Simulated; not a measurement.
# S2LiTa, PBE: a self-consistent calculation at fixed positions

Program: an electronic-structure code (development build), plane waves with its own PAW datasets. The cell is disordered. It was generated, and needn't be a real material.

## Input

Lengths are in Å, energies in eV and positions fractional. Keys for the starting density, mixing and convergence are left out.

```yaml
crystal:
  lattice:
    - [3.626537, -0.305782, 0.643808]
    - [-0.329874, 3.906851, 0.621987]
    - [0.005598, 0.000815, 4.608008]
  atoms:
    - { symbol: S, position: [0.649578, 0.006417, 0.502402] }
    - { symbol: S, position: [0.256467, 0.378764, 0.572354] }
    - { symbol: Li, position: [0.20118, 0.917192, 0.195987] }
    - { symbol: Ta, position: [0.699829, 0.521974, 0.949246] }
kpoints:
  mp_grid: { grid: [5, 5, 4], shift: [0.5, 0.5, 0.5] }
magnetization:
  spin_polarized: false
scf:
  occupations: { method: fermi_dirac }
  lower_state_search: "off"
hamiltonian:
  pseudopotentials: { kind: paw }
  xc: pbe
basis:
  ecutwfc: 420
```

## Result

- Free energy: -11939.0362 eV per cell, -2984.7591 eV per atom (its zero depends on the PAW datasets)
- Energy extrapolated to zero smearing: -11938.9908 eV per cell
- Valence electrons: 28
- k-points at the start of the run: 50
- Spin: not polarised

Electrons near each atom are the smooth valence density's integral over a sphere (radii in Å: S 1.32, Li 1.40, Ta 1.40). The spheres may overlap, only waves up to 11 Å⁻¹ are summed, and the values aren't ionic charges.

| Atom | Electrons |
|---|---|
| S 1 | 5.42 |
| S 2 | 5.44 |
| Li 3 | 3.16 |
| Ta 4 | 10.91 |

Long-wave Fourier components of the smooth valence density, as its integral over the cell times exp(-iG·r), in electrons:

| h k l | d, Å | Re | Im |
|---|---|---|---|
| 0 0 1 | 4.458 | 1.74 | 2.62 |
| 0 1 0 | 3.865 | -5.37 | -0.35 |
| 1 0 0 | 3.587 | -3.85 | 4.73 |
| 0 1 1 | 3.231 | -5.58 | -1.57 |
| 1 0 1 | 3.117 | -2.71 | 4.40 |
| 1 -1 0 | 2.881 | 2.54 | -3.74 |
| 0 1 -1 | 2.685 | -6.71 | 6.26 |
| 1 0 -1 | 2.555 | 2.10 | 5.36 |
| 1 -1 1 | 2.446 | 1.30 | -5.53 |
| 1 1 0 | 2.433 | 0.08 | -3.30 |
| 1 1 1 | 2.407 | 2.93 | -8.52 |
| 1 -1 -1 | 2.394 | 2.44 | -8.26 |
| 0 0 2 | 2.229 | 4.15 | 0.60 |
| 0 1 2 | 2.107 | -3.86 | -3.18 |

This state isn't known to be the ground state.
